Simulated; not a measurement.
# EuSe, r2SCAN +U with spin-orbit coupling: a self-consistent calculation at fixed positions

Program: an electronic-structure code (development build), plane waves with its own PAW datasets. The cell is a known structure type with other elements put in, at an estimated volume. It was generated, and needn't be a real material.

## Input

Lengths are in Å, energies in eV and positions fractional. Keys for the starting density, mixing and convergence are left out.

```yaml
crystal:
  lattice:
    - [0.0, 3.13590824, 3.13590824]
    - [3.13590824, 0.0, 3.13590824]
    - [3.13590824, 3.13590824, 0.0]
  atoms:
    - { symbol: Eu, position: [0.0, 0.0, 0.0] }
    - { symbol: Se, position: [0.5, 0.5, 0.5] }
kpoints:
  mp_grid: { grid: [5, 5, 5], shift: [0.0, 0.0, 0.0] }
magnetization:
  noncollinear: true
  spin_orbit: true
scf:
  occupations: { method: fermi_dirac, width: 0.014 }
hamiltonian:
  pseudopotentials: { kind: paw_fr }
  xc: r2scan
  hubbard:
    projectors: all-electron-ortho-atomic
    sites: [{ species: Eu, l: f, u_eff: 6.52 }]
basis:
  ecutwfc: 500
```

## Result

- Free energy: -14232.5670 eV per cell, -7116.2835 eV per atom (its zero depends on the PAW datasets)
- Energy extrapolated to zero smearing: -14232.5645 eV per cell
- Valence electrons: 33
- k-points at the start of the run: 63 (the crystal's symmetry wasn't imposed)
- Spin: spinor wavefunctions, with every site's spin moment under 0.01 μB

Electrons near each atom are the smooth valence density's integral over a sphere (radii in Å: Eu 1.40, Se 1.40). The spheres may overlap, only waves up to 11 Å⁻¹ are summed, and the values aren't ionic charges.

| Atom | Electrons |
|---|---|
| Eu 1 | 14.59 |
| Se 2 | 15.10 |

Eigenvalues of the Hubbard occupation matrices (spin and orbital together):

- Eu 1 4f: 0.00 0.00 0.01 0.01 0.01 0.01 0.13 0.13 1.00 1.00 1.00 1.00 1.00 1.00

Long-wave Fourier components of the smooth valence density, as its integral over the cell times exp(-iG·r), in electrons:

| h k l | d, Å | Re | Im |
|---|---|---|---|
| 0 0 1 | 3.621 | -1.18 | 0.00 |
| 0 1 0 | 3.621 | -1.18 | 0.00 |
| 1 0 0 | 3.621 | -1.18 | 0.00 |
| 1 1 1 | 3.621 | -1.18 | 0.00 |
| 0 1 1 | 3.136 | 21.1 | 0.00 |
| 1 0 1 | 3.136 | 21.1 | 0.00 |
| 1 1 0 | 3.136 | 21.1 | 0.00 |
| 1 2 1 | 2.217 | 15.4 | 0.00 |
| 2 1 1 | 2.217 | 15.4 | 0.00 |
| 0 1 -1 | 2.217 | 15.4 | 0.00 |
| 1 0 -1 | 2.217 | 15.4 | 0.00 |
| 1 1 2 | 2.217 | 15.4 | 0.00 |
| 1 -1 0 | 2.217 | 15.4 | 0.00 |
| 0 1 2 | 1.891 | -1.91 | 0.00 |

A later search on this cell and these settings reached a state 4401 meV per atom lower, so the state above isn't the ground state.
